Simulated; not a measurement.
# O2Cu2Cs2, r2SCAN +U: a self-consistent calculation at fixed positions

Program: an electronic-structure code (development build), plane waves with its own PAW datasets. The cell matches entry 1536958 of the Crystallography Open Database, at 1.014 times its volume per atom.

## Input

Lengths are in Å, energies in eV and positions fractional. Keys for the starting density, mixing and convergence are left out.

```yaml
crystal:
  lattice:
    - [2.96326192, 5.14288448, 0.0]
    - [2.96326192, -5.14288448, 0.0]
    - [0.0, 0.0, -5.10973051]
  atoms:
    - { symbol: O, position: [0.8739, 0.1261, 0.75] }
    - { symbol: O, position: [0.1261, 0.8739, 0.25] }
    - { symbol: Cu, position: [0.0, 0.0, 0.0] }
    - { symbol: Cu, position: [0.0, 0.0, 0.5] }
    - { symbol: Cs, position: [0.3285, 0.6715, 0.75] }
    - { symbol: Cs, position: [0.6715, 0.3285, 0.25] }
kpoints:
  mp_grid: { grid: [4, 4, 4], shift: [0.0, 0.0, 0.0] }
magnetization:
  spin_polarized: true
scf:
  occupations: { method: fermi_dirac }
hamiltonian:
  pseudopotentials: { kind: paw }
  xc: r2scan
  hubbard:
    projectors: all-electron-ortho-atomic
    sites: [{ species: Cu, l: d, u_eff: 4.06 }]
basis:
  ecutwfc: 500
```

## Result

- Free energy: -25771.4839 eV per cell, -4295.2473 eV per atom (its zero depends on the PAW datasets)
- Energy extrapolated to zero smearing: -25771.4839 eV per cell
- Valence electrons: 68
- k-points at the start of the run: 21
- Spin: collinear, with every site's spin moment under 0.01 μB

Electrons near each atom are the smooth valence density's integral over a sphere (radii in Å: O 0.95, Cu 1.40, Cs 1.40). The spheres may overlap, only waves up to 11 Å⁻¹ are summed, and the values aren't ionic charges.

| Atom | Electrons |
|---|---|
| O 1 | 5.67 |
| O 2 | 5.67 |
| Cu 3 | 19.28 |
| Cu 4 | 19.28 |
| Cs 5 | 6.70 |
| Cs 6 | 6.70 |

Long-wave Fourier components of the smooth valence density, as its integral over the cell times exp(-iG·r), in electrons:

| h k l | d, Å | Re | Im |
|---|---|---|---|
| 1 -1 0 | 5.143 | 27.5 | 0.00 |
| 0 1 0 | 5.135 | 36.7 | 0.00 |
| 1 0 0 | 5.135 | 36.7 | 0.00 |
| 1 -1 1 | 3.625 | -17.1 | 0.00 |
| 1 -1 -1 | 3.625 | 17.1 | 0.00 |
| 0 1 1 | 3.622 | -0.07 | 0.00 |
| 0 1 -1 | 3.622 | 0.07 | 0.00 |
| 1 0 1 | 3.622 | 0.07 | 0.00 |
| 1 0 -1 | 3.622 | -0.07 | 0.00 |
| 1 -2 0 | 2.968 | 28.2 | 0.00 |
| 2 -1 0 | 2.968 | 28.2 | 0.00 |
| 1 1 0 | 2.963 | 43.6 | 0.00 |
| 2 -2 0 | 2.571 | 17.4 | 0.00 |
| 0 2 0 | 2.568 | 24.5 | 0.00 |

This state isn't known to be the ground state.
